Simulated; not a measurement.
# Ba4P4Zn2, r2SCAN: a self-consistent calculation at fixed positions

Program: an electronic-structure code (development build), plane waves with its own PAW datasets. The cell is a known structure type with other elements put in, at an estimated volume. It was generated, and needn't be a real material.

## Input

Lengths are in Å, energies in eV and positions fractional. Keys for the starting density, mixing and convergence are left out.

```yaml
crystal:
  lattice:
    - [0.0, 0.0, 6.672969]
    - [6.775369, -3.447802, 3.336485]
    - [6.775369, 3.447802, -3.336485]
  atoms:
    - { symbol: Ba, position: [0.29777, 0.06494, 0.66048] }
    - { symbol: Ba, position: [0.70223, 0.93506, 0.33952] }
    - { symbol: Ba, position: [0.20223, 0.66048, 0.06494] }
    - { symbol: Ba, position: [0.79777, 0.33952, 0.93506] }
    - { symbol: P, position: [0.29336, 0.81765, 0.40437] }
    - { symbol: P, position: [0.70664, 0.18235, 0.59563] }
    - { symbol: P, position: [0.20664, 0.40437, 0.81765] }
    - { symbol: P, position: [0.79336, 0.59563, 0.18235] }
    - { symbol: Zn, position: [0.25, 0.5, 0.5] }
    - { symbol: Zn, position: [0.75, 0.5, 0.5] }
kpoints:
  mp_grid: { grid: [4, 3, 3], shift: [0.0, 0.0, 0.0] }
magnetization:
  spin_polarized: false
scf:
  occupations: { method: gaussian, width: 0.0635 }
  lower_state_search: "off"
hamiltonian:
  pseudopotentials: { kind: paw }
  xc: r2scan
basis:
  ecutwfc: 500
```

## Result

- Free energy: -33556.3705 eV per cell, -3355.6370 eV per atom (its zero depends on the PAW datasets)
- Energy extrapolated to zero smearing: -33556.3705 eV per cell
- Valence electrons: 84
- k-points at the start of the run: 14
- Spin: not polarised

Electrons near each atom are the smooth valence density's integral over a sphere (radii in Å: Ba 1.40, P 1.39, Zn 1.40). The spheres may overlap, only waves up to 11 Å⁻¹ are summed, and the values aren't ionic charges.

| Atom | Electrons |
|---|---|
| Ba 1 | 7.35 |
| Ba 2 | 7.35 |
| Ba 3 | 7.35 |
| Ba 4 | 7.35 |
| P 5 | 4.37 |
| P 6 | 4.37 |
| P 7 | 4.37 |
| P 8 | 4.37 |
| Zn 9 | 11.16 |
| Zn 10 | 11.16 |

Long-wave Fourier components of the smooth valence density, as its integral over the cell times exp(-iG·r), in electrons:

| h k l | d, Å | Re | Im |
|---|---|---|---|
| 0 1 1 | 6.775 | 20.4 | 0.00 |
| 0 0 1 | 6.146 | -19.4 | 0.00 |
| 0 1 0 | 6.146 | -19.4 | 0.00 |
| 1 1 1 | 3.914 | 7.93 | 0.00 |
| 1 2 0 | 3.914 | -7.93 | 0.00 |
| 1 0 -2 | 3.914 | 7.93 | 0.00 |
| 1 -1 -1 | 3.914 | -7.93 | 0.00 |
| 0 1 2 | 3.778 | -21.9 | 0.00 |
| 0 2 1 | 3.778 | -21.9 | 0.00 |
| 0 1 -1 | 3.448 | -4.41 | 0.00 |
| 0 2 2 | 3.388 | -6.80 | 0.00 |
| 2 1 -1 | 3.337 | 7.81 | 0.00 |
| 0 0 2 | 3.073 | 17.6 | 0.00 |
| 0 2 0 | 3.073 | 17.6 | 0.00 |

This state isn't known to be the ground state.
